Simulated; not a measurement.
# Sb4Pr2Pd2, PBE: a self-consistent calculation at fixed positions

Program: an electronic-structure code (development build), plane waves with its own PAW datasets. The cell is strained, with displaced atoms. It was generated, and needn't be a real material.

## Input

Lengths are in Å, energies in eV and positions fractional. Keys for the starting density, mixing and convergence are left out.

```yaml
crystal:
  lattice:
    - [4.428755, 0.061885, 0.064543]
    - [0.061885, 4.568059, 0.132045]
    - [0.141579, 0.289649, 9.834695]
  atoms:
    - { symbol: Sb, position: [0.762109, 0.251366, 0.49924] }
    - { symbol: Sb, position: [0.291205, 0.744767, 0.485591] }
    - { symbol: Sb, position: [0.272999, 0.254148, 0.654708] }
    - { symbol: Sb, position: [0.775209, 0.732982, 0.34689] }
    - { symbol: Pr, position: [0.230906, 0.227869, 0.259458] }
    - { symbol: Pr, position: [0.718823, 0.754478, 0.743262] }
    - { symbol: Pd, position: [0.721173, 0.237566, 0.013252] }
    - { symbol: Pd, position: [0.251659, 0.762896, 0.009467] }
kpoints:
  mp_grid: { grid: [4, 4, 2], shift: [0.5, 0.5, 0.5] }
magnetization:
  spin_polarized: false
scf:
  occupations: { method: fermi_dirac }
  lower_state_search: "off"
hamiltonian:
  pseudopotentials: { kind: paw }
  xc: pbe
basis:
  ecutwfc: 420
```

## Result

- Free energy: -53747.6661 eV per cell, -6718.4583 eV per atom (its zero depends on the PAW datasets)
- Energy extrapolated to zero smearing: -53747.2184 eV per cell
- Valence electrons: 122
- k-points at the start of the run: 16
- Spin: not polarised

Electrons near each atom are the smooth valence density's integral over a sphere (radii in Å: Sb 1.40, Pr 1.40, Pd 1.40). The spheres may overlap, only waves up to 11 Å⁻¹ are summed, and the values aren't ionic charges.

| Atom | Electrons |
|---|---|
| Sb 1 | 13.56 |
| Sb 2 | 13.58 |
| Sb 3 | 13.39 |
| Sb 4 | 13.51 |
| Pr 5 | 10.50 |
| Pr 6 | 10.44 |
| Pd 7 | 16.96 |
| Pd 8 | 16.96 |

Long-wave Fourier components of the smooth valence density, as its integral over the cell times exp(-iG·r), in electrons:

| h k l | d, Å | Re | Im |
|---|---|---|---|
| 0 0 1 | 9.819 | -10.9 | -3.72 |
| 0 0 2 | 4.910 | 27.2 | -1.67 |
| 0 1 0 | 4.561 | 1.82 | -0.03 |
| 1 0 0 | 4.426 | -5.35 | -0.06 |
| 0 1 1 | 4.231 | 6.18 | -0.14 |
| 1 0 1 | 4.078 | 0.86 | -5.37 |
| 0 1 -1 | 4.048 | 0.48 | 0.42 |
| 1 0 -1 | 3.994 | -2.60 | 4.19 |
| 0 1 2 | 3.442 | -18.1 | -0.93 |
| 1 0 2 | 3.334 | -17.7 | 3.36 |
| 0 0 3 | 3.273 | 26.3 | -8.35 |
| 0 1 -2 | 3.249 | 19.3 | 0.99 |
| 1 0 -2 | 3.243 | 10.3 | -2.52 |
| 1 1 0 | 3.219 | 11.9 | -1.48 |

This state isn't known to be the ground state.
